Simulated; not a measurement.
# Ta2Al2O8, a composed functional: a self-consistent calculation at fixed positions

Program: an electronic-structure code (development build), plane waves with its own PAW datasets. The cell is strained, with displaced atoms. It was generated, and needn't be a real material.

## Input

Lengths are in Å, energies in eV and positions fractional. Keys for the starting density, mixing and convergence are left out.

```yaml
crystal:
  lattice:
    - [-0.000594, 3.743656, 0.068739]
    - [5.98781, -1.872782, -0.004915]
    - [1.909278, -0.112125, -6.161601]
  atoms:
    - { symbol: Ta, position: [0.082811, 0.221882, 0.776355] }
    - { symbol: Ta, position: [0.889635, 0.795977, 0.225596] }
    - { symbol: Al, position: [0.196462, 0.398403, 0.181045] }
    - { symbol: Al, position: [0.794866, 0.605757, 0.816885] }
    - { symbol: O, position: [0.122177, 0.281778, 0.472373] }
    - { symbol: O, position: [0.853388, 0.711219, 0.518982] }
    - { symbol: O, position: [0.25825, 0.535428, 0.855131] }
    - { symbol: O, position: [0.720654, 0.47316, 0.139979] }
    - { symbol: O, position: [0.070299, 0.118374, 0.127817] }
    - { symbol: O, position: [0.947924, 0.902953, 0.865383] }
    - { symbol: O, position: [0.626119, 0.286254, 0.797562] }
    - { symbol: O, position: [0.376826, 0.724512, 0.193936] }
kpoints:
  mp_grid: { grid: [5, 3, 3], shift: [0.5, 0.5, 0.0] }
magnetization:
  spin_polarized: false
scf:
  occupations: { method: fermi_dirac }
  lower_state_search: "off"
hamiltonian:
  pseudopotentials: { kind: paw }
  xc: { exchange: r2scan, correlation: pbe }
basis:
  ecutwfc: 500
```

## Result

- Free energy: -25531.6785 eV per cell, -2127.6399 eV per atom (its zero depends on the PAW datasets)
- Energy extrapolated to zero smearing: -25531.6785 eV per cell
- Valence electrons: 80
- k-points at the start of the run: 23
- Spin: not polarised

Electrons near each atom are the smooth valence density's integral over a sphere (radii in Å: Ta 1.40, Al 1.40, O 0.95). The spheres may overlap, only waves up to 11 Å⁻¹ are summed, and the values aren't ionic charges.

| Atom | Electrons |
|---|---|
| Ta 1 | 12.22 |
| Ta 2 | 12.24 |
| Al 3 | 3.86 |
| Al 4 | 3.65 |
| O 5 | 5.83 |
| O 6 | 5.88 |
| O 7 | 5.93 |
| O 8 | 5.90 |
| O 9 | 5.97 |
| O 10 | 5.94 |
| O 11 | 5.98 |
| O 12 | 5.96 |

Long-wave Fourier components of the smooth valence density, as its integral over the cell times exp(-iG·r), in electrons:

| h k l | d, Å | Re | Im |
|---|---|---|---|
| 0 0 1 | 6.168 | 12.0 | 0.05 |
| 0 1 0 | 5.728 | -5.06 | -0.54 |
| 0 1 1 | 4.983 | 19.1 | -1.06 |
| 0 1 -1 | 3.694 | -15.1 | 0.61 |
| 1 0 0 | 3.568 | 20.5 | 1.05 |
| 1 -1 0 | 3.546 | 20.6 | 1.83 |
| 1 -1 -1 | 3.255 | 5.17 | 1.94 |
| 1 0 1 | 3.166 | 2.95 | 0.29 |
| 0 1 2 | 3.121 | 2.68 | 0.24 |
| 0 0 2 | 3.084 | -14.1 | 0.16 |
| 1 0 -1 | 3.016 | -5.28 | -1.94 |
| 0 2 1 | 2.946 | 10.0 | 0.71 |
| 1 -1 1 | 2.921 | -4.27 | -1.55 |
| 0 2 0 | 2.864 | -16.7 | 0.74 |

This state isn't known to be the ground state.
